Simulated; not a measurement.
# Gd6Mn4, PBEsol: a self-consistent calculation at fixed positions

Program: an electronic-structure code (development build), plane waves with its own PAW datasets. The cell is a known structure type with other elements put in, at an estimated volume. It was generated, and needn't be a real material.

## Input

Lengths are in Å, energies in eV and positions fractional. Keys for the starting density, mixing and convergence are left out.

```yaml
crystal:
  lattice:
    - [0.0, 3.74135489, 0.0]
    - [6.74839287, -1.87067794, 0.0]
    - [2.74044418, 0.0, -9.28727379]
  atoms:
    - { symbol: Gd, position: [0.36797, 0.73594, 0.99821] }
    - { symbol: Gd, position: [0.63203, 0.26406, 0.00179] }
    - { symbol: Gd, position: [0.35598, 0.71196, 0.37046] }
    - { symbol: Gd, position: [0.64402, 0.28804, 0.62954] }
    - { symbol: Gd, position: [0.9029, 0.8058, 0.6728] }
    - { symbol: Gd, position: [0.0971, 0.1942, 0.3272] }
    - { symbol: Mn, position: [0.0358, 0.0716, 0.8568] }
    - { symbol: Mn, position: [0.9642, 0.9284, 0.1432] }
    - { symbol: Mn, position: [0.2423, 0.4846, 0.7732] }
    - { symbol: Mn, position: [0.7577, 0.5154, 0.2268] }
kpoints:
  mp_grid: { grid: [5, 3, 2], shift: [0.0, 0.5, 0.0] }
magnetization:
  spin_polarized: false
scf:
  occupations: { method: fermi_dirac }
  lower_state_search: "off"
hamiltonian:
  pseudopotentials: { kind: paw }
  xc: pbesol
basis:
  ecutwfc: 420
```

## Result

- Free energy: -70797.9135 eV per cell, -7079.7913 eV per atom (its zero depends on the PAW datasets)
- Energy extrapolated to zero smearing: -70795.5878 eV per cell
- Valence electrons: 168
- k-points at the start of the run: 16
- Spin: not polarised

Electrons near each atom are the smooth valence density's integral over a sphere (radii in Å: Gd 1.40, Mn 1.40). The spheres may overlap, only waves up to 11 Å⁻¹ are summed, and the values aren't ionic charges.

| Atom | Electrons |
|---|---|
| Gd 1 | 15.96 |
| Gd 2 | 15.96 |
| Gd 3 | 15.91 |
| Gd 4 | 15.91 |
| Gd 5 | 15.94 |
| Gd 6 | 15.94 |
| Mn 7 | 14.48 |
| Mn 8 | 14.48 |
| Mn 9 | 14.44 |
| Mn 10 | 14.44 |

Long-wave Fourier components of the smooth valence density, as its integral over the cell times exp(-iG·r), in electrons:

| h k l | d, Å | Re | Im |
|---|---|---|---|
| 0 0 1 | 9.287 | 17.0 | 0.00 |
| 0 1 0 | 6.473 | -2.07 | 0.00 |
| 0 1 1 | 6.196 | 16.5 | 0.00 |
| 0 1 -1 | 4.720 | 0.92 | 0.00 |
| 0 0 2 | 4.644 | -19.8 | 0.00 |
| 0 1 2 | 4.410 | 16.9 | 0.00 |
| 1 0 0 | 3.594 | 12.1 | 0.00 |
| 1 -1 0 | 3.594 | 12.1 | 0.00 |
| 1 0 1 | 3.444 | 0.10 | 0.00 |
| 1 -1 -1 | 3.444 | 0.10 | 0.00 |
| 0 2 1 | 3.366 | -0.07 | 0.00 |
| 0 1 -2 | 3.350 | 5.49 | 0.00 |
| 1 0 -1 | 3.267 | -2.16 | 0.00 |
| 1 -1 1 | 3.267 | -2.16 | 0.00 |

This state isn't known to be the ground state.
